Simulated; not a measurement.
# Ni2Ti2, a composed functional: a self-consistent calculation at fixed positions

Program: an electronic-structure code (development build), plane waves with its own PAW datasets. The cell matches entry 2107170 of the Crystallography Open Database, at 0.995 times its volume per atom.

## Input

Lengths are in Å, energies in eV and positions fractional. Keys for the starting density, mixing and convergence are left out.

```yaml
crystal:
  lattice:
    - [2.8804056, 0.0, 0.0]
    - [-0.54638848, 4.58218118, 0.0]
    - [0.0, 0.0, 4.11343885]
  atoms:
    - { symbol: Ni, position: [0.9475, 0.807, 0.25], spin: 2.0 }
    - { symbol: Ni, position: [0.0525, 0.193, 0.75], spin: -2.0 }
    - { symbol: Ti, position: [0.5274, 0.279, 0.25], spin: 1.0 }
    - { symbol: Ti, position: [0.4726, 0.721, 0.75], spin: -1.0 }
kpoints:
  mp_grid: { grid: [6, 4, 5], shift: [0, 0, 0] }
magnetization:
  spin_polarized: true
scf:
  occupations: { method: fermi_dirac, width: 0.0744 }
hamiltonian:
  pseudopotentials: { kind: paw }
  xc: { preset: r2scan0, exx: 0.273 }
basis:
  ecutwfc: 500
```

## Result

- Free energy: -16691.0888 eV per cell, -4172.7722 eV per atom (its zero depends on the PAW datasets)
- Energy extrapolated to zero smearing: -16691.0884 eV per cell
- Valence electrons: 60
- k-points at the start of the run: 42
- Spin: collinear
- Total spin moment of the cell: about 0.0 μB

Electrons near each atom are the smooth valence density's integral over a sphere (radii in Å: Ni 1.38, Ti 1.40). The spheres may overlap, only waves up to 11 Å⁻¹ are summed, and the values aren't ionic charges. The spin moments are the program's own, from other spheres that don't overlap.

| Atom | Electrons | Spin moment, μB |
|---|---|---|
| Ni 1 | 17.89 | 1.08 |
| Ni 2 | 17.89 | -1.09 |
| Ti 3 | 11.05 | 0.53 |
| Ti 4 | 11.05 | -0.53 |

Long-wave Fourier components of the smooth valence density, as its integral over the cell times exp(-iG·r), in electrons:

| h k l | d, Å | Re | Im |
|---|---|---|---|
| 0 1 0 | 4.582 | 7.70 | 0.00 |
| 0 1 1 | 3.061 | 11.3 | 0.00 |
| 0 1 -1 | 3.061 | -11.3 | 0.00 |
| 1 0 0 | 2.860 | 11.6 | 0.00 |
| 1 -1 0 | 2.567 | 16.0 | 0.00 |
| 1 0 1 | 2.348 | 9.62 | 0.00 |
| 1 0 -1 | 2.348 | -9.62 | 0.00 |
| 1 1 0 | 2.307 | 4.48 | 0.00 |
| 0 2 0 | 2.291 | -27.8 | 0.00 |
| 1 -1 1 | 2.178 | -27.7 | 0.00 |
| 1 -1 -1 | 2.178 | 27.7 | 0.00 |
| 0 0 2 | 2.057 | -31.1 | 0.00 |
| 1 1 1 | 2.012 | 29.9 | 0.00 |
| 1 1 -1 | 2.012 | -29.9 | 0.00 |

This state isn't known to be the ground state.
